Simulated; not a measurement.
# Er4F8Ag4, PBE: a self-consistent calculation at fixed positions

Program: an electronic-structure code (development build), plane waves with its own PAW datasets. The cell is a known structure type with other elements put in, then strained and with its atoms displaced. It was generated, and needn't be a real material.

## Input

Lengths are in Å, energies in eV and positions fractional. Keys for the starting density, mixing and convergence are left out.

```yaml
crystal:
  lattice:
    - [6.080203, -0.15334, -0.114926]
    - [-0.307795, 11.477176, 0.028598]
    - [-0.069759, 0.008648, 3.654707]
  atoms:
    - { symbol: Er, position: [0.288528, 0.127116, 0.226643] }
    - { symbol: Er, position: [0.200861, 0.872198, 0.730735] }
    - { symbol: Er, position: [0.789443, 0.370696, 0.76386] }
    - { symbol: Er, position: [0.71498, 0.627215, 0.257668] }
    - { symbol: F, position: [0.482103, 0.022504, 0.737238] }
    - { symbol: F, position: [0.012042, 0.977179, 0.209898] }
    - { symbol: F, position: [0.985575, 0.476298, 0.26767] }
    - { symbol: F, position: [0.522, 0.524312, 0.767547] }
    - { symbol: F, position: [0.09078, 0.229889, 0.737106] }
    - { symbol: F, position: [0.423904, 0.775279, 0.25283] }
    - { symbol: F, position: [0.585724, 0.276272, 0.259119] }
    - { symbol: F, position: [0.897102, 0.727768, 0.756651] }
    - { symbol: Ag, position: [0.301328, 0.380158, 0.997394] }
    - { symbol: Ag, position: [0.215061, 0.619156, 0.49871] }
    - { symbol: Ag, position: [0.804474, 0.124407, 0.989007] }
    - { symbol: Ag, position: [0.704615, 0.877097, 0.504764] }
kpoints:
  mp_grid: { grid: [3, 2, 5], shift: [0.5, 0.5, 0.5] }
magnetization:
  spin_polarized: false
scf:
  occupations: { method: fermi_dirac }
  lower_state_search: "off"
hamiltonian:
  pseudopotentials: { kind: paw }
  xc: pbe
basis:
  ecutwfc: 420
```

## Result

- Free energy: -85181.7591 eV per cell, -5323.8599 eV per atom (its zero depends on the PAW datasets)
- Energy extrapolated to zero smearing: -85180.6294 eV per cell
- Valence electrons: 220
- k-points at the start of the run: 15
- Spin: not polarised

Electrons near each atom are the smooth valence density's integral over a sphere (radii in Å: Er 1.40, F 0.96, Ag 1.40). The spheres may overlap, only waves up to 11 Å⁻¹ are summed, and the values aren't ionic charges.

| Atom | Electrons |
|---|---|
| Er 1 | 20.04 |
| Er 2 | 20.03 |
| Er 3 | 20.04 |
| Er 4 | 20.05 |
| F 5 | 6.70 |
| F 6 | 6.71 |
| F 7 | 6.70 |
| F 8 | 6.71 |
| F 9 | 6.70 |
| F 10 | 6.70 |
| F 11 | 6.71 |
| F 12 | 6.71 |
| Ag 13 | 18.05 |
| Ag 14 | 18.04 |
| Ag 15 | 18.04 |
| Ag 16 | 18.06 |

Long-wave Fourier components of the smooth valence density, as its integral over the cell times exp(-iG·r), in electrons:

| h k l | d, Å | Re | Im |
|---|---|---|---|
| 0 1 0 | 11.466 | -0.63 | -0.28 |
| 1 0 0 | 6.071 | 0.39 | 1.06 |
| 0 2 0 | 5.733 | 0.14 | 0.65 |
| 1 -1 0 | 5.484 | 3.37 | -8.65 |
| 1 1 0 | 5.253 | 1.13 | -9.85 |
| 1 -2 0 | 4.280 | 0.94 | -3.14 |
| 1 2 0 | 4.064 | -0.61 | -1.43 |
| 0 3 0 | 3.822 | -0.88 | 0.88 |
| 0 0 1 | 3.653 | 1.34 | 1.69 |
| 0 1 1 | 3.484 | 1.44 | -40.5 |
| 0 1 -1 | 3.477 | -0.02 | -42.8 |
| 1 -3 0 | 3.313 | -1.80 | 12.6 |
| 1 0 -1 | 3.183 | 2.56 | -11.7 |
| 1 3 0 | 3.161 | -1.81 | 13.8 |

This state isn't known to be the ground state.
